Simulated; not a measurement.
# Bi2O2Cl2, PBE: a self-consistent calculation at fixed positions

Program: an electronic-structure code (development build), plane waves with its own PAW datasets. The cell matches entry 9008426 of the Crystallography Open Database, at 1.004 times its volume per atom.

## Input

Lengths are in Å, energies in eV and positions fractional. Keys for the starting density, mixing and convergence are left out.

```yaml
crystal:
  lattice:
    - [3.89157053, 0.0, 0.0]
    - [0.0, 3.89157053, 0.0]
    - [0.0, 0.0, 7.36264721]
  atoms:
    - { symbol: Bi, position: [0.25, 0.25, 0.1714] }
    - { symbol: Bi, position: [0.75, 0.75, 0.8286] }
    - { symbol: O, position: [0.25, 0.75, 0.0] }
    - { symbol: O, position: [0.75, 0.25, 0.0] }
    - { symbol: Cl, position: [0.25, 0.25, 0.6459] }
    - { symbol: Cl, position: [0.75, 0.75, 0.3541] }
kpoints:
  mp_grid: { grid: [5, 5, 3], shift: [0.0, 0.0, 0.5] }
magnetization:
  spin_polarized: false
scf:
  occupations: { method: fermi_dirac, width: 0.0103 }
  lower_state_search: "off"
hamiltonian:
  pseudopotentials: { kind: paw }
  xc: pbe
basis:
  ecutwfc: 420
```

## Result

- Free energy: -28089.4208 eV per cell, -4681.5701 eV per atom (its zero depends on the PAW datasets)
- Energy extrapolated to zero smearing: -28089.4208 eV per cell
- Valence electrons: 56
- k-points at the start of the run: 12
- Spin: not polarised

Electrons near each atom are the smooth valence density's integral over a sphere (radii in Å: Bi 1.40, O 0.95, Cl 1.28). The spheres may overlap, only waves up to 11 Å⁻¹ are summed, and the values aren't ionic charges.

| Atom | Electrons |
|---|---|
| Bi 1 | 12.60 |
| Bi 2 | 12.60 |
| O 3 | 5.66 |
| O 4 | 5.66 |
| Cl 5 | 6.21 |
| Cl 6 | 6.21 |

Long-wave Fourier components of the smooth valence density, as its integral over the cell times exp(-iG·r), in electrons:

| h k l | d, Å | Re | Im |
|---|---|---|---|
| 0 0 1 | 7.363 | 16.2 | 0.00 |
| 0 0 2 | 3.681 | -2.73 | 0.00 |
| 0 1 1 | 3.441 | -9.00 | 0.00 |
| 0 1 -1 | 3.441 | 9.00 | 0.00 |
| 1 0 1 | 3.441 | -9.00 | 0.00 |
| 1 0 -1 | 3.441 | 9.00 | 0.00 |
| 1 1 0 | 2.752 | -11.9 | 0.00 |
| 1 -1 0 | 2.752 | 11.9 | 0.00 |
| 0 1 2 | 2.674 | -17.1 | 0.00 |
| 0 1 -2 | 2.674 | 17.1 | 0.00 |
| 1 0 2 | 2.674 | -17.1 | 0.00 |
| 1 0 -2 | 2.674 | 17.1 | 0.00 |
| 1 1 1 | 2.578 | 5.15 | 0.00 |
| 1 1 -1 | 2.578 | 5.15 | 0.00 |

This state isn't known to be the ground state.
